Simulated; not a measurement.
# La2Cu2Sn2, r2SCAN: a self-consistent calculation at fixed positions

Program: an electronic-structure code (development build), plane waves with its own PAW datasets. The cell is a known structure type with other elements put in, then strained and with its atoms displaced. It was generated, and needn't be a real material.

## Input

Lengths are in Å, energies in eV and positions fractional. Keys for the starting density, mixing and convergence are left out.

```yaml
crystal:
  lattice:
    - [4.486518, 0.092716, -0.105329]
    - [-2.162964, 3.929368, 0.122432]
    - [-0.201373, 0.15402, 8.27657]
  atoms:
    - { symbol: La, position: [0.995164, 0.005456, 0.010608] }
    - { symbol: La, position: [0.011145, 0.003474, 0.498464] }
    - { symbol: Cu, position: [0.330157, 0.66752, 0.251478] }
    - { symbol: Cu, position: [0.666286, 0.34608, 0.749503] }
    - { symbol: Sn, position: [0.345511, 0.685904, 0.748018] }
    - { symbol: Sn, position: [0.675544, 0.335548, 0.25395] }
kpoints:
  mp_grid: { grid: [5, 5, 2], shift: [0.5, 0.5, 0.0] }
magnetization:
  spin_polarized: false
scf:
  occupations: { method: fermi_dirac }
  lower_state_search: "off"
hamiltonian:
  pseudopotentials: { kind: paw }
  xc: r2scan
basis:
  ecutwfc: 500
```

## Result

- Free energy: -37872.9169 eV per cell, -6312.1528 eV per atom (its zero depends on the PAW datasets)
- Energy extrapolated to zero smearing: -37872.8867 eV per cell
- Valence electrons: 88
- k-points at the start of the run: 26
- Spin: not polarised

Electrons near each atom are the smooth valence density's integral over a sphere (radii in Å: La 1.40, Cu 1.40, Sn 1.40). The spheres may overlap, only waves up to 11 Å⁻¹ are summed, and the values aren't ionic charges.

| Atom | Electrons |
|---|---|
| La 1 | 8.12 |
| La 2 | 8.16 |
| Cu 3 | 18.58 |
| Cu 4 | 18.55 |
| Sn 5 | 12.49 |
| Sn 6 | 12.53 |

Long-wave Fourier components of the smooth valence density, as the integral over the cell of the density times exp(-iG·r), in electrons:

| h k l | d, Å | Re | Im |
|---|---|---|---|
| 0 0 1 | 8.265 | -0.73 | -0.70 |
| 0 0 2 | 4.133 | -41.2 | -0.25 |
| 1 0 0 | 3.974 | -14.6 | 0.28 |
| 0 1 0 | 3.971 | -14.7 | 1.03 |
| 1 -1 0 | 3.833 | -14.6 | -0.75 |
| 0 1 1 | 3.633 | 9.87 | -0.45 |
| 1 0 -1 | 3.616 | 11.3 | 2.29 |
| 1 -1 -1 | 3.560 | -11.3 | -0.48 |
| 1 0 1 | 3.548 | -10.8 | -1.28 |
| 0 1 -1 | 3.528 | -9.49 | 0.33 |
| 1 -1 1 | 3.401 | 12.0 | 1.64 |
| 0 1 2 | 2.919 | 30.2 | -1.99 |
| 1 0 -2 | 2.900 | 29.8 | 0.06 |
| 1 -1 -2 | 2.898 | 29.3 | 1.43 |

This state isn't known to be the ground state.
